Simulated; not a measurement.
# F4S4Hg6, a composed functional: a self-consistent calculation at fixed positions

Program: an electronic-structure code (development build), plane waves with its own PAW datasets. The cell is disordered. It was generated, and needn't be a real material.

## Input

Lengths are in Å, energies in eV and positions fractional. Keys for the starting density, mixing and convergence are left out.

```yaml
crystal:
  lattice:
    - [6.358354, -0.098322, -0.771157]
    - [-1.436566, 6.919713, 0.354547]
    - [-0.139569, -0.901666, 6.667381]
  atoms:
    - { symbol: F, position: [0.662397, 0.599116, 0.310876] }
    - { symbol: F, position: [0.489556, 0.902181, 0.846198] }
    - { symbol: F, position: [0.054364, 0.194558, 0.659016] }
    - { symbol: F, position: [0.719206, 0.698111, 0.663053] }
    - { symbol: S, position: [0.293013, 0.599869, 0.18687] }
    - { symbol: S, position: [0.462995, 0.111875, 0.122984] }
    - { symbol: S, position: [0.564264, 0.460094, 0.969047] }
    - { symbol: S, position: [0.345253, 0.601752, 0.650301] }
    - { symbol: Hg, position: [0.967843, 0.496645, 0.816353] }
    - { symbol: Hg, position: [0.93295, 0.262009, 0.171957] }
    - { symbol: Hg, position: [0.551969, 0.316994, 0.520433] }
    - { symbol: Hg, position: [0.212092, 0.923409, 0.475913] }
    - { symbol: Hg, position: [0.730737, 0.957923, 0.429899] }
    - { symbol: Hg, position: [0.040391, 0.934352, 0.898467] }
kpoints:
  mp_grid: { grid: [3, 3, 3], shift: [0.0, 0.0, 0.0] }
magnetization:
  spin_polarized: false
scf:
  occupations: { method: tetrahedron }
  lower_state_search: "off"
hamiltonian:
  pseudopotentials: { kind: paw }
  xc:
    exchange: { pbe: { weight: 1.0, kappa: 0.706, mu: 0.1774 } }
    correlation: lda
basis:
  ecutwfc: 420
```

## Result

- Free energy: -89898.1176 eV per cell, -6421.2941 eV per atom (its zero depends on the PAW datasets)
- Valence electrons: 172
- k-points at the start of the run: 14
- Spin: not polarised

Electrons near each atom are the smooth valence density's integral over a sphere (radii in Å: F 0.96, S 1.32, Hg 1.40). The spheres may overlap, only waves up to 11 Å⁻¹ are summed, and the values aren't ionic charges.

| Atom | Electrons |
|---|---|
| F 1 | 6.61 |
| F 2 | 6.57 |
| F 3 | 6.63 |
| F 4 | 6.64 |
| S 5 | 4.93 |
| S 6 | 4.94 |
| S 7 | 4.88 |
| S 8 | 4.92 |
| Hg 9 | 18.44 |
| Hg 10 | 18.45 |
| Hg 11 | 18.45 |
| Hg 12 | 18.44 |
| Hg 13 | 18.38 |
| Hg 14 | 18.41 |

Long-wave Fourier components of the smooth valence density, as its integral over the cell times exp(-iG·r), in electrons:

| h k l | d, Å | Re | Im |
|---|---|---|---|
| 0 1 0 | 6.856 | 14.1 | -5.18 |
| 0 0 1 | 6.624 | -19.8 | 10.7 |
| 1 0 0 | 6.165 | 17.3 | 13.9 |
| 1 -1 0 | 5.240 | -1.24 | -7.63 |
| 0 1 -1 | 5.054 | 0.83 | 6.50 |
| 1 0 -1 | 4.921 | 19.7 | -18.4 |
| 0 1 1 | 4.518 | -26.7 | -9.34 |
| 1 -1 -1 | 4.214 | -25.9 | 7.23 |
| 1 0 1 | 4.192 | 35.8 | 5.78 |
| 1 1 0 | 4.125 | 16.3 | -16.0 |
| 1 -1 1 | 4.013 | 7.12 | 10.8 |
| 1 1 -1 | 3.812 | -5.50 | -0.68 |
| 0 2 0 | 3.428 | 19.8 | 26.4 |
| 1 -2 0 | 3.351 | 5.83 | -8.93 |

This state isn't known to be the ground state.
